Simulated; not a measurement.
# Rb4S6, r2SCAN: a self-consistent calculation at fixed positions

Program: an electronic-structure code (development build), plane waves with its own PAW datasets. The cell is a known structure type with other elements put in, at an estimated volume. It was generated, and needn't be a real material.

## Input

Lengths are in Å, energies in eV and positions fractional. Keys for the starting density, mixing and convergence are left out.

```yaml
crystal:
  lattice:
    - [3.857499, 5.331559, 0.0]
    - [3.857499, -5.331559, 0.0]
    - [0.0, 0.0, -7.833827]
  atoms:
    - { symbol: Rb, position: [0.0982, 0.9018, 0.0481] }
    - { symbol: Rb, position: [0.9018, 0.0982, 0.5481] }
    - { symbol: S, position: [0.7883, 0.2117, 0.0] }
    - { symbol: S, position: [0.2117, 0.7883, 0.5] }
    - { symbol: S, position: [0.0736, 0.4014, 0.1727] }
    - { symbol: S, position: [0.9264, 0.5986, 0.6727] }
    - { symbol: S, position: [0.5986, 0.9264, 0.1727] }
    - { symbol: S, position: [0.4014, 0.0736, 0.6727] }
    - { symbol: Rb, position: [0.5777, 0.4223, 0.3295] }
    - { symbol: Rb, position: [0.4223, 0.5777, 0.8295] }
kpoints:
  mp_grid: { grid: [3, 3, 3], shift: [0.5, 0.5, 0.5] }
magnetization:
  spin_polarized: false
scf:
  occupations: { method: fermi_dirac }
  lower_state_search: "off"
hamiltonian:
  pseudopotentials: { kind: paw }
  xc: r2scan
basis:
  ecutwfc: 500
```

## Result

- Free energy: -18555.2571 eV per cell, -1855.5257 eV per atom (its zero depends on the PAW datasets)
- Energy extrapolated to zero smearing: -18555.2556 eV per cell
- Valence electrons: 72
- k-points at the start of the run: 8
- Spin: not polarised

Electrons near each atom are the smooth valence density's integral over a sphere (radii in Å: Rb 1.40, S 1.32). The spheres may overlap, only waves up to 11 Å⁻¹ are summed, and the values aren't ionic charges.

| Atom | Electrons |
|---|---|
| Rb 1 | 7.47 |
| Rb 2 | 7.47 |
| S 3 | 5.09 |
| S 4 | 5.09 |
| S 5 | 5.17 |
| S 6 | 5.17 |
| S 7 | 5.17 |
| S 8 | 5.17 |
| Rb 9 | 7.46 |
| Rb 10 | 7.46 |

Long-wave Fourier components of the smooth valence density, as its integral over the cell times exp(-iG·r), in electrons:

| h k l | d, Å | Re | Im |
|---|---|---|---|
| 0 1 0 | 6.250 | 2.32 | 0.00 |
| 1 0 0 | 6.250 | 2.32 | 0.00 |
| 1 -1 0 | 5.332 | -5.10 | 0.00 |
| 0 1 1 | 4.886 | -4.13 | 1.07 |
| 0 1 -1 | 4.886 | 4.13 | 1.07 |
| 1 0 1 | 4.886 | 4.13 | -1.07 |
| 1 0 -1 | 4.886 | -4.13 | -1.07 |
| 1 -1 1 | 4.408 | 0.86 | 4.58 |
| 1 -1 -1 | 4.408 | -0.86 | 4.58 |
| 0 0 2 | 3.917 | 1.88 | -9.48 |
| 1 1 0 | 3.857 | 14.0 | 0.00 |
| 0 1 2 | 3.319 | 11.8 | -11.6 |
| 0 1 -2 | 3.319 | 11.8 | 11.6 |
| 1 0 2 | 3.319 | 11.8 | -11.6 |

This state isn't known to be the ground state.
